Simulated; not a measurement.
# H2Ni2Ta2, PBE: a self-consistent calculation at fixed positions

Program: an electronic-structure code (development build), plane waves with its own PAW datasets. The cell is a known structure type with other elements put in, at an estimated volume. It was generated, and needn't be a real material.

## Input

Lengths are in Å, energies in eV and positions fractional. Keys for the starting density, mixing and convergence are left out.

```yaml
crystal:
  lattice:
    - [3.395116, 0.0, 0.0]
    - [1.697558, -5.199559, 0.0]
    - [0.0, 0.0, -4.096928]
  atoms:
    - { symbol: H, position: [0.2152, 0.5696, 0.75] }
    - { symbol: H, position: [0.7848, 0.4304, 0.25] }
    - { symbol: Ni, position: [0.571, 0.858, 0.75] }
    - { symbol: Ni, position: [0.429, 0.142, 0.25] }
    - { symbol: Ta, position: [0.86, 0.28, 0.75] }
    - { symbol: Ta, position: [0.14, 0.72, 0.25] }
kpoints:
  mp_grid: { grid: [6, 4, 5], shift: [0.0, 0.5, 0.5] }
magnetization:
  spin_polarized: false
scf:
  occupations: { method: fermi_dirac }
  lower_state_search: "off"
hamiltonian:
  pseudopotentials: { kind: paw }
  xc: pbe
basis:
  ecutwfc: 420
```

## Result

- Free energy: -31575.8204 eV per cell, -5262.6367 eV per atom (its zero depends on the PAW datasets)
- Energy extrapolated to zero smearing: -31575.7479 eV per cell
- Valence electrons: 64
- k-points at the start of the run: 36
- Spin: not polarised

Electrons near each atom are the smooth valence density's integral over a sphere (radii in Å: H 0.66, Ni 1.38, Ta 1.40). The spheres may overlap, only waves up to 11 Å⁻¹ are summed, and the values aren't ionic charges.

| Atom | Electrons |
|---|---|
| H 1 | 0.63 |
| H 2 | 0.63 |
| Ni 3 | 17.75 |
| Ni 4 | 17.75 |
| Ta 5 | 10.91 |
| Ta 6 | 10.91 |

Long-wave Fourier components of the smooth valence density, as its integral over the cell times exp(-iG·r), in electrons:

| h k l | d, Å | Re | Im |
|---|---|---|---|
| 0 1 0 | 5.200 | 15.2 | 0.00 |
| 1 0 0 | 3.228 | -16.2 | 0.00 |
| 1 1 0 | 3.228 | -16.2 | 0.00 |
| 0 1 1 | 3.218 | -8.65 | 0.00 |
| 0 1 -1 | 3.218 | 8.65 | 0.00 |
| 0 2 0 | 2.600 | -14.6 | 0.00 |
| 1 0 1 | 2.535 | -17.5 | 0.00 |
| 1 0 -1 | 2.535 | 17.5 | 0.00 |
| 1 1 1 | 2.535 | 17.5 | 0.00 |
| 1 1 -1 | 2.535 | -17.5 | 0.00 |
| 1 -1 0 | 2.425 | -14.6 | 0.00 |
| 1 2 0 | 2.425 | -14.6 | 0.00 |
| 0 2 1 | 2.195 | -24.2 | 0.00 |
| 0 2 -1 | 2.195 | 24.2 | 0.00 |

This state isn't known to be the ground state.
